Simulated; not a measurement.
# ZnNiCu2, r2SCAN with spin-orbit coupling: a self-consistent calculation at fixed positions

Program: an electronic-structure code (development build), plane waves with its own PAW datasets. The cell is strained, with displaced atoms. It was generated, and needn't be a real material.

## Input

Lengths are in Å, energies in eV and positions fractional. Keys for the starting density, mixing and convergence are left out.

```yaml
crystal:
  lattice:
    - [3.703515, -0.044877, -0.039571]
    - [-0.044877, 3.725678, 0.07407]
    - [-0.039571, 0.07407, 3.699084]
  atoms:
    - { symbol: Zn, position: [0.422085, 0.60676, 0.06391] }
    - { symbol: Ni, position: [0.989306, 0.963676, 0.997248], spin: 2, spin_axis: [-0.01069, 0.02002, 0.99974] }
    - { symbol: Cu, position: [0.948702, 0.508421, 0.575229], spin: 1, spin_axis: [-0.01069, 0.02002, 0.99974] }
    - { symbol: Cu, position: [0.459006, 0.966597, 0.432117], spin: 1, spin_axis: [-0.01069, 0.02002, 0.99974] }
kpoints:
  mp_grid: { grid: [5, 5, 5], shift: [0.5, 0.5, 0.0] }
magnetization:
  noncollinear: true
  spin_orbit: true
scf:
  occupations: { method: fermi_dirac }
hamiltonian:
  pseudopotentials: { kind: paw_fr }
  xc: r2scan
basis:
  ecutwfc: 500
```

## Result

- Free energy: -22424.5204 eV per cell, -5606.1301 eV per atom (its zero depends on the PAW datasets)
- Energy extrapolated to zero smearing: -22424.5013 eV per cell
- Valence electrons: 68
- k-points at the start of the run: 125
- Spin: spinor wavefunctions, with every site's spin moment under 0.01 μB

Electrons near each atom are the smooth valence density's integral over a sphere (radii in Å: Zn 1.40, Ni 1.38, Cu 1.40). The spheres may overlap, only waves up to 11 Å⁻¹ are summed, and the values aren't ionic charges.

| Atom | Electrons |
|---|---|
| Zn 1 | 12.23 |
| Ni 2 | 17.90 |
| Cu 3 | 18.70 |
| Cu 4 | 19.07 |

Long-wave Fourier components of the smooth valence density, as the integral over the cell of the density times exp(-iG·r), in electrons:

| h k l | d, Å | Re | Im |
|---|---|---|---|
| 0 1 0 | 3.723 | 6.89 | 13.4 |
| 1 0 0 | 3.702 | 6.34 | -2.44 |
| 0 0 1 | 3.696 | -4.99 | -2.77 |
| 0 1 1 | 2.676 | 9.57 | -5.07 |
| 1 -1 0 | 2.656 | -10.8 | -0.56 |
| 1 0 -1 | 2.643 | 11.7 | -17.6 |
| 1 1 0 | 2.595 | -5.48 | -7.45 |
| 1 0 1 | 2.589 | 1.95 | 11.0 |
| 0 1 -1 | 2.573 | 3.97 | 13.1 |
| 1 -1 -1 | 2.203 | 30.5 | 9.44 |
| 1 1 1 | 2.137 | 35.2 | 6.61 |
| 1 -1 1 | 2.115 | 38.0 | 7.25 |
| 1 1 -1 | 2.111 | 37.6 | 13.0 |
| 0 2 0 | 1.861 | 30.6 | 1.79 |

This state isn't known to be the ground state.
